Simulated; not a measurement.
# Ta4P3, a composed functional: a self-consistent calculation at fixed positions

Program: an electronic-structure code (development build), plane waves with its own PAW datasets. The cell is a crystal's, with a point defect. It was generated, and needn't be a real material.

## Input

Lengths are in Å, energies in eV and positions fractional. Keys for the starting density, mixing and convergence are left out.

```yaml
crystal:
  lattice:
    - [0.091548, 6.898633, -0.11383]
    - [3.273077, 0.045774, -0.069571]
    - [1.778407, 1.844882, -5.62198]
  atoms:
    - { symbol: Ta, position: [0.998802, 0.015527, 0.004737] }
    - { symbol: Ta, position: [0.513012, 0.01826, 0.988294] }
    - { symbol: Ta, position: [0.369987, 0.241881, 0.493271] }
    - { symbol: Ta, position: [0.872713, 0.257168, 0.507055] }
    - { symbol: P, position: [0.240211, 0.472351, 0.993688] }
    - { symbol: P, position: [0.120579, 0.753603, 0.517535] }
    - { symbol: P, position: [0.636387, 0.758274, 0.490098] }
kpoints:
  mp_grid: { grid: [3, 6, 3], shift: [0.0, 0.0, 0.5] }
magnetization:
  spin_polarized: false
scf:
  occupations: { method: gaussian, width: 0.0249 }
  lower_state_search: "off"
hamiltonian:
  pseudopotentials: { kind: paw }
  xc: { exchange: { rpbe: 0.13, pbe: 0.87 }, correlation: pbe }
basis:
  ecutwfc: 420
```

## Result

- Free energy: -42002.4479 eV per cell, -6000.3497 eV per atom (its zero depends on the PAW datasets)
- Energy extrapolated to zero smearing: -42002.4464 eV per cell
- Valence electrons: 67
- k-points at the start of the run: 28
- Spin: not polarised

Electrons near each atom are the smooth valence density's integral over a sphere (radii in Å: Ta 1.40, P 1.39). The spheres may overlap, only waves up to 11 Å⁻¹ are summed, and the values aren't ionic charges.

| Atom | Electrons |
|---|---|
| Ta 1 | 11.25 |
| Ta 2 | 11.04 |
| Ta 3 | 11.46 |
| Ta 4 | 11.57 |
| P 5 | 5.20 |
| P 6 | 5.24 |
| P 7 | 5.16 |

Long-wave Fourier components of the smooth valence density, as its integral over the cell times exp(-iG·r), in electrons:

| h k l | d, Å | Re | Im |
|---|---|---|---|
| 1 0 0 | 6.523 | 0.74 | -2.90 |
| 0 0 1 | 5.553 | -3.72 | 0.78 |
| 1 0 1 | 5.131 | -0.22 | -2.78 |
| 1 0 -1 | 3.679 | 0.14 | -1.98 |
| 2 0 1 | 3.323 | 13.4 | -11.5 |
| 2 0 0 | 3.261 | 11.1 | 8.87 |
| 0 1 1 | 3.173 | 11.6 | 8.38 |
| 0 1 0 | 3.102 | 11.8 | -11.6 |
| 1 1 1 | 2.979 | 0.31 | 2.69 |
| 1 0 2 | 2.919 | 0.84 | -3.65 |
| 1 -1 0 | 2.891 | -0.09 | 1.50 |
| 0 0 2 | 2.776 | 28.1 | 0.46 |
| 1 -1 -1 | 2.743 | 0.72 | 3.27 |
| 1 1 0 | 2.719 | -0.82 | 1.54 |

This state isn't known to be the ground state.
